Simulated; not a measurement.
# ScAl3Co2, PBE: a self-consistent calculation at fixed positions

Program: an electronic-structure code (development build), plane waves with its own PAW datasets. The cell is a known structure type with other elements put in, then strained and with its atoms displaced. It was generated, and needn't be a real material.

## Input

Lengths are in Å, energies in eV and positions fractional. Keys for the starting density, mixing and convergence are left out.

```yaml
crystal:
  lattice:
    - [5.140596, 0.057687, -0.0654]
    - [-2.52034, 4.444253, 0.058873]
    - [-0.050753, 0.023453, 4.023026]
  atoms:
    - { symbol: Sc, position: [0.995193, 0.008288, 0.999358] }
    - { symbol: Al, position: [0.501118, 0.998235, 0.501922] }
    - { symbol: Al, position: [0.495336, 0.495923, 0.491974] }
    - { symbol: Al, position: [0.018018, 0.516004, 0.490008] }
    - { symbol: Co, position: [0.329338, 0.656129, 0.006182] }
    - { symbol: Co, position: [0.664068, 0.333317, 0.001604] }
kpoints:
  mp_grid: { grid: [4, 4, 5], shift: [0.5, 0.5, 0.5] }
magnetization:
  spin_polarized: false
scf:
  occupations: { method: gaussian, width: 0.0755 }
  lower_state_search: "off"
hamiltonian:
  pseudopotentials: { kind: paw }
  xc: pbe
basis:
  ecutwfc: 420
```

## Result

- Free energy: -14003.1333 eV per cell, -2333.8556 eV per atom (its zero depends on the PAW datasets)
- Energy extrapolated to zero smearing: -14003.1220 eV per cell
- Valence electrons: 54
- k-points at the start of the run: 40
- Spin: not polarised

Electrons near each atom are the smooth valence density's integral over a sphere (radii in Å: Sc 1.40, Al 1.40, Co 1.39). The spheres may overlap, only waves up to 11 Å⁻¹ are summed, and the values aren't ionic charges.

| Atom | Electrons |
|---|---|
| Sc 1 | 9.40 |
| Al 2 | 2.47 |
| Al 3 | 2.53 |
| Al 4 | 2.48 |
| Co 5 | 16.84 |
| Co 6 | 16.77 |

Long-wave Fourier components of the smooth valence density, as its integral over the cell times exp(-iG·r), in electrons:

| h k l | d, Å | Re | Im |
|---|---|---|---|
| 1 0 0 | 4.500 | -7.94 | -0.27 |
| 0 1 0 | 4.472 | -8.87 | -0.82 |
| 1 -1 0 | 4.413 | -7.29 | 0.91 |
| 0 0 1 | 4.022 | 32.8 | -0.81 |
| 1 0 -1 | 3.023 | -5.33 | -0.29 |
| 1 -1 -1 | 3.015 | -5.51 | 0.32 |
| 0 1 1 | 3.009 | -6.19 | -0.39 |
| 1 0 1 | 2.975 | -6.01 | 0.34 |
| 0 1 -1 | 2.973 | -6.81 | -1.27 |
| 1 -1 1 | 2.932 | -4.87 | 0.95 |
| 1 1 0 | 2.604 | 28.5 | 1.22 |
| 2 -1 0 | 2.569 | 28.2 | 0.83 |
| 1 -2 0 | 2.554 | 28.0 | -0.31 |
| 2 0 0 | 2.250 | -6.01 | -0.16 |

This state isn't known to be the ground state.
